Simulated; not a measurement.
# F8Sc2Li2As, r2SCAN: a self-consistent calculation at fixed positions

Program: an electronic-structure code (development build), plane waves with its own PAW datasets. The cell is a crystal's, with a point defect. It was generated, and needn't be a real material.

## Input

Lengths are in Å, energies in eV and positions fractional. Keys for the starting density, mixing and convergence are left out.

```yaml
crystal:
  lattice:
    - [0.067836, 5.047263, -0.008417]
    - [5.102253, 0.067836, -0.114297]
    - [2.700647, 2.566062, -5.075157]
  atoms:
    - { symbol: F, position: [0.130683, 0.379226, 0.9032] }
    - { symbol: F, position: [0.821957, 0.970238, 0.428943] }
    - { symbol: F, position: [0.501153, 0.786266, 0.899151] }
    - { symbol: F, position: [0.250538, 0.663006, 0.416914] }
    - { symbol: F, position: [0.913072, 0.692962, 0.056477] }
    - { symbol: F, position: [0.168647, 0.022759, 0.584662] }
    - { symbol: F, position: [0.562, 0.291452, 0.045401] }
    - { symbol: F, position: [0.794821, 0.420697, 0.586276] }
    - { symbol: Sc, position: [0.899584, 0.596347, 0.739659] }
    - { symbol: Sc, position: [0.110817, 0.356403, 0.246071] }
    - { symbol: Li, position: [0.369318, 0.084501, 0.736671] }
    - { symbol: Li, position: [0.616366, 0.889811, 0.229431] }
    - { symbol: As, position: [0.155399, 0.911338, 0.156797] }
kpoints:
  mp_grid: { grid: [4, 4, 4], shift: [0.5, 0.0, 0.0] }
magnetization:
  spin_polarized: false
scf:
  occupations: { method: fermi_dirac }
  lower_state_search: "off"
hamiltonian:
  pseudopotentials: { kind: paw }
  xc: r2scan
basis:
  ecutwfc: 500
```

## Result

- Free energy: -16043.6956 eV per cell, -1234.1304 eV per atom (its zero depends on the PAW datasets)
- Energy extrapolated to zero smearing: -16043.6377 eV per cell
- Valence electrons: 99
- k-points at the start of the run: 32
- Spin: not polarised

Electrons near each atom are the smooth valence density's integral over a sphere (radii in Å: F 0.96, Sc 1.40, Li 1.40, As 1.40). The spheres may overlap, only waves up to 11 Å⁻¹ are summed, and the values aren't ionic charges.

| Atom | Electrons |
|---|---|
| F 1 | 6.86 |
| F 2 | 6.85 |
| F 3 | 6.80 |
| F 4 | 6.91 |
| F 5 | 6.83 |
| F 6 | 6.80 |
| F 7 | 6.83 |
| F 8 | 6.86 |
| Sc 9 | 10.88 |
| Sc 10 | 10.12 |
| Li 11 | 4.44 |
| Li 12 | 3.76 |
| As 13 | 15.03 |

Long-wave Fourier components of the smooth valence density, as its integral over the cell times exp(-iG·r), in electrons:

| h k l | d, Å | Re | Im |
|---|---|---|---|
| 0 0 1 | 5.010 | 7.26 | -6.55 |
| 0 1 1 | 4.629 | -2.31 | -9.25 |
| 1 0 1 | 4.511 | -17.4 | -9.86 |
| 1 0 0 | 4.502 | 21.7 | -9.76 |
| 0 1 0 | 4.462 | -0.97 | 9.20 |
| 1 1 1 | 3.635 | 1.39 | -10.2 |
| 1 -1 0 | 3.539 | -5.39 | -12.0 |
| 1 1 2 | 2.991 | 4.09 | -1.62 |
| 1 -1 -1 | 2.932 | -3.88 | -2.58 |
| 1 1 0 | 2.895 | -5.52 | -5.62 |
| 0 1 2 | 2.854 | -2.28 | -6.51 |
| 1 -1 1 | 2.851 | 6.18 | -8.29 |
| 1 0 2 | 2.788 | -5.94 | -2.56 |
| 1 0 -1 | 2.782 | 3.98 | 1.28 |

This state isn't known to be the ground state.
